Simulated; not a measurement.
# Ga, PBE: a self-consistent calculation at fixed positions

Program: an electronic-structure code (development build), plane waves with its own PAW datasets. The system is an isolated atom, molecule or cluster in a periodic box.

## Input

Lengths are in Å, energies in eV and positions fractional. Keys for the starting density, mixing and convergence are left out.

```yaml
crystal:
  lattice:
    - [8.276756, 0.0, 0.0]
    - [0.0, 11.32023, 0.0]
    - [0.0, 0.0, 8.658014]
  atoms:
    - { symbol: Ga, position: [0.326718, 0.9963, 0.283264] }
kpoints:
  mp_grid: { grid: [1, 1, 1], shift: [0.0, 0.0, 0.0] }
magnetization:
  spin_polarized: false
scf:
  occupations: { method: fermi_dirac }
  lower_state_search: "off"
hamiltonian:
  pseudopotentials: { kind: paw }
  xc: pbe
basis:
  ecutwfc: 420
```

## Result

- Free energy: -3780.3665 eV per cell, -3780.3665 eV per atom (its zero depends on the PAW datasets)
- Energy extrapolated to zero smearing: -3780.2322 eV per cell
- Valence electrons: 13
- k-points at the start of the run: 1
- Spin: not polarised

Electrons near each atom are the smooth valence density's integral over a sphere (radii in Å: Ga 1.40). The spheres may overlap, only waves up to 11 Å⁻¹ are summed, and the values aren't ionic charges.

| Atom | Electrons |
|---|---|
| Ga 1 | 11.49 |

Long-wave Fourier components of the smooth valence density, as its integral over the cell times exp(-iG·r), in electrons:

| h k l | d, Å | Re | Im |
|---|---|---|---|
| 0 1 0 | 11.320 | 12.5 | 0.29 |
| 0 0 1 | 8.658 | -2.54 | -12.0 |
| 1 0 0 | 8.277 | -5.64 | -10.8 |
| 0 1 1 | 6.877 | -2.18 | -11.6 |
| 0 1 -1 | 6.877 | -2.72 | 11.5 |
| 1 1 0 | 6.681 | -5.21 | -10.6 |
| 1 -1 0 | 6.681 | -5.70 | -10.3 |
| 1 0 1 | 5.983 | -8.90 | 7.36 |
| 1 0 -1 | 5.983 | 11.1 | -3.11 |
| 0 2 0 | 5.660 | 11.3 | 0.53 |
| 1 1 1 | 5.290 | -8.79 | 6.94 |
| 1 1 -1 | 5.290 | 10.9 | -2.77 |
| 1 -1 1 | 5.290 | -8.47 | 7.34 |
| 1 -1 -1 | 5.290 | 10.7 | -3.27 |

This state isn't known to be the ground state.
